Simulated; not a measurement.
# Se2TbRb, a composed functional: a self-consistent calculation at fixed positions

Program: an electronic-structure code (development build), plane waves with its own PAW datasets. The cell matches entry 4318775 of the Crystallography Open Database, at 0.971 times its volume per atom.

## Input

Lengths are in Å, energies in eV and positions fractional. Keys for the starting density, mixing and convergence are left out.

```yaml
crystal:
  lattice:
    - [2.089325, 3.61881, 0.0]
    - [-2.089325, 3.61881, 0.0]
    - [0.0, -2.41254, 7.800371]
  atoms:
    - { symbol: Se, position: [0.23272, 0.23272, 0.69816] }
    - { symbol: Se, position: [0.76728, 0.76728, 0.30184] }
    - { symbol: Tb, position: [0.5, 0.5, 0.5], spin: 6.0 }
    - { symbol: Rb, position: [0.0, 0.0, 0.0] }
kpoints:
  mp_grid: { grid: [5, 5, 3], shift: [0, 0, 0] }
magnetization:
  spin_polarized: true
scf:
  occupations: { method: fermi_dirac, width: 0.068 }
hamiltonian:
  pseudopotentials: { kind: paw }
  xc: { exchange: pbesol, correlation: pbesol, exx: { coeff: 0.276 } }
basis:
  ecutwfc: 420
```

## Result

- Free energy: -23993.0346 eV per cell, -5998.2587 eV per atom (its zero depends on the PAW datasets)
- Energy extrapolated to zero smearing: -23993.0346 eV per cell
- Valence electrons: 60
- k-points at the start of the run: 24
- Spin: collinear
- Total spin moment of the cell: about 6.0 μB

Electrons near each atom are the smooth valence density's integral over a sphere (radii in Å: Se 1.40, Tb 1.40, Rb 1.40). The spheres may overlap, only waves up to 11 Å⁻¹ are summed, and the values aren't ionic charges. The spin moments are the program's own, from other spheres that don't overlap.

| Atom | Electrons | Spin moment, μB |
|---|---|---|
| Se 1 | 15.18 | -0.03 |
| Se 2 | 15.18 | -0.03 |
| Tb 3 | 16.60 | 6.01 |
| Rb 4 | 7.46 | 0.00 |

Long-wave Fourier components of the smooth valence density, as its integral over the cell times exp(-iG·r), in electrons:

| h k l | d, Å | Re | Im |
|---|---|---|---|
| 0 0 1 | 7.800 | -19.1 | 0.00 |
| 0 0 2 | 3.900 | -1.21 | 0.00 |
| 0 1 0 | 3.576 | -5.13 | 0.00 |
| 1 0 0 | 3.576 | -5.13 | 0.00 |
| 1 1 -1 | 3.576 | -5.13 | 0.00 |
| 0 1 -1 | 3.457 | -5.79 | 0.00 |
| 1 0 -1 | 3.457 | -5.79 | 0.00 |
| 1 1 0 | 3.457 | -5.79 | 0.00 |
| 0 1 1 | 3.078 | 36.2 | 0.00 |
| 1 0 1 | 3.078 | 36.2 | 0.00 |
| 1 1 -2 | 3.078 | 36.2 | 0.00 |
| 0 1 -2 | 2.863 | 3.82 | 0.00 |
| 1 0 -2 | 2.863 | 3.82 | 0.00 |
| 1 1 1 | 2.863 | 3.82 | 0.00 |

This state isn't known to be the ground state. An open f shell has many self-consistent states, and a run often ends in a higher one.
